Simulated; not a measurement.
# KScS2, r2SCAN: a self-consistent calculation at fixed positions

Program: an electronic-structure code (development build), plane waves with its own PAW datasets. The cell is strained, with displaced atoms. It was generated, and needn't be a real material.

## Input

Lengths are in Å, energies in eV and positions fractional. Keys for the starting density, mixing and convergence are left out.

```yaml
crystal:
  lattice:
    - [3.786705, -0.014728, -0.08407]
    - [-1.906107, 3.307948, 0.066611]
    - [-0.15122, -2.146472, 7.280351]
  atoms:
    - { symbol: K, position: [0.052255, 0.978295, 0.998979] }
    - { symbol: Sc, position: [0.486575, 0.009074, 0.505131] }
    - { symbol: S, position: [0.245633, 0.453551, 0.720285] }
    - { symbol: S, position: [0.808449, 0.525197, 0.289421] }
kpoints:
  mp_grid: { grid: [6, 6, 3], shift: [0.5, 0.5, 0.5] }
magnetization:
  spin_polarized: false
scf:
  occupations: { method: fermi_dirac, width: 0.0181 }
  lower_state_search: "off"
hamiltonian:
  pseudopotentials: { kind: paw }
  xc: r2scan
basis:
  ecutwfc: 500
```

## Result

- Free energy: -5502.4748 eV per cell, -1375.6187 eV per atom (its zero depends on the PAW datasets)
- Energy extrapolated to zero smearing: -5502.4748 eV per cell
- Valence electrons: 32
- k-points at the start of the run: 54
- Spin: not polarised

Electrons near each atom are the smooth valence density's integral over a sphere (radii in Å: K 1.40, Sc 1.40, S 1.32). The spheres may overlap, only waves up to 11 Å⁻¹ are summed, and the values aren't ionic charges.

| Atom | Electrons |
|---|---|
| K 1 | 7.91 |
| Sc 2 | 9.36 |
| S 3 | 5.39 |
| S 4 | 5.39 |

Long-wave Fourier components of the smooth valence density, as its integral over the cell times exp(-iG·r), in electrons:

| h k l | d, Å | Re | Im |
|---|---|---|---|
| 0 0 1 | 7.291 | -4.07 | 0.43 |
| 0 0 2 | 3.645 | 6.53 | 0.01 |
| 1 -1 0 | 3.278 | -1.54 | -3.44 |
| 0 1 -1 | 3.256 | -1.29 | 0.87 |
| 1 0 0 | 3.222 | -0.24 | -2.51 |
| 0 1 0 | 3.172 | 6.02 | -0.04 |
| 1 0 -1 | 3.162 | 5.63 | -0.14 |
| 1 -1 1 | 3.114 | 5.67 | -0.10 |
| 1 -1 -1 | 2.880 | 15.0 | -2.17 |
| 0 1 -2 | 2.808 | 15.2 | 1.23 |
| 1 0 1 | 2.771 | 14.3 | -2.03 |
| 1 0 -2 | 2.660 | -0.31 | -2.47 |
| 0 1 1 | 2.653 | 0.68 | 1.21 |
| 1 -1 2 | 2.575 | -0.04 | -2.81 |

This state isn't known to be the ground state.
